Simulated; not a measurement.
# H6K2, PBE: a self-consistent calculation at fixed positions

Program: an electronic-structure code (development build), plane waves with its own PAW datasets. The cell is a known structure type with other elements put in, at an estimated volume. It was generated, and needn't be a real material.

## Input

Lengths are in Å, energies in eV and positions fractional. Keys for the starting density, mixing and convergence are left out.

```yaml
crystal:
  lattice:
    - [-3.002373, 3.002373, 3.484564]
    - [3.002373, -3.002373, 3.484564]
    - [3.002373, 3.002373, -3.484564]
  atoms:
    - { symbol: H, position: [0.63594, 0.13594, 0.77188] }
    - { symbol: H, position: [0.13594, 0.36406, 0.5] }
    - { symbol: H, position: [0.36406, 0.86406, 0.22812] }
    - { symbol: H, position: [0.86406, 0.63594, 0.5] }
    - { symbol: K, position: [0.0, 0.0, 0.0] }
    - { symbol: K, position: [0.5, 0.5, 0.0] }
    - { symbol: H, position: [0.25, 0.25, 0.0] }
    - { symbol: H, position: [0.75, 0.75, 0.0] }
kpoints:
  mp_grid: { grid: [4, 4, 4], shift: [0.0, 0.0, 0.0] }
magnetization:
  spin_polarized: false
scf:
  occupations: { method: fermi_dirac, width: 0.017 }
  lower_state_search: "off"
hamiltonian:
  pseudopotentials: { kind: paw }
  xc: pbe
basis:
  ecutwfc: 420
```

## Result

- Free energy: -3158.2829 eV per cell, -394.7854 eV per atom (its zero depends on the PAW datasets)
- Energy extrapolated to zero smearing: -3158.2818 eV per cell
- Valence electrons: 24
- k-points at the start of the run: 13
- Spin: not polarised

Electrons near each atom are the smooth valence density's integral over a sphere (radii in Å: H 0.66, K 1.40). The spheres may overlap, only waves up to 11 Å⁻¹ are summed, and the values aren't ionic charges.

| Atom | Electrons |
|---|---|
| H 1 | 0.52 |
| H 2 | 0.52 |
| H 3 | 0.52 |
| H 4 | 0.52 |
| K 5 | 8.17 |
| K 6 | 8.17 |
| H 7 | 0.64 |
| H 8 | 0.64 |

Long-wave Fourier components of the smooth valence density, as its integral over the cell times exp(-iG·r), in electrons:

| h k l | d, Å | Re | Im |
|---|---|---|---|
| 0 0 1 | 4.246 | 13.0 | 0.00 |
| 1 -1 0 | 4.246 | 13.0 | 0.00 |
| 1 1 -1 | 3.485 | 12.9 | 0.00 |
| 1 -1 1 | 3.002 | 11.3 | 0.00 |
| 1 -1 -1 | 3.002 | 11.3 | 0.00 |
| 0 2 -1 | 2.694 | 6.70 | 0.00 |
| 1 1 0 | 2.694 | 6.70 | 0.00 |
| 1 1 -2 | 2.694 | 6.70 | 0.00 |
| 2 0 -1 | 2.694 | 6.70 | 0.00 |
| 0 1 1 | 2.506 | 1.66 | 0.00 |
| 0 1 -2 | 2.506 | -1.66 | 0.00 |
| 1 0 1 | 2.506 | -1.66 | 0.00 |
| 1 0 -2 | 2.506 | 1.66 | 0.00 |
| 1 -2 0 | 2.506 | -1.66 | 0.00 |

This state isn't known to be the ground state.
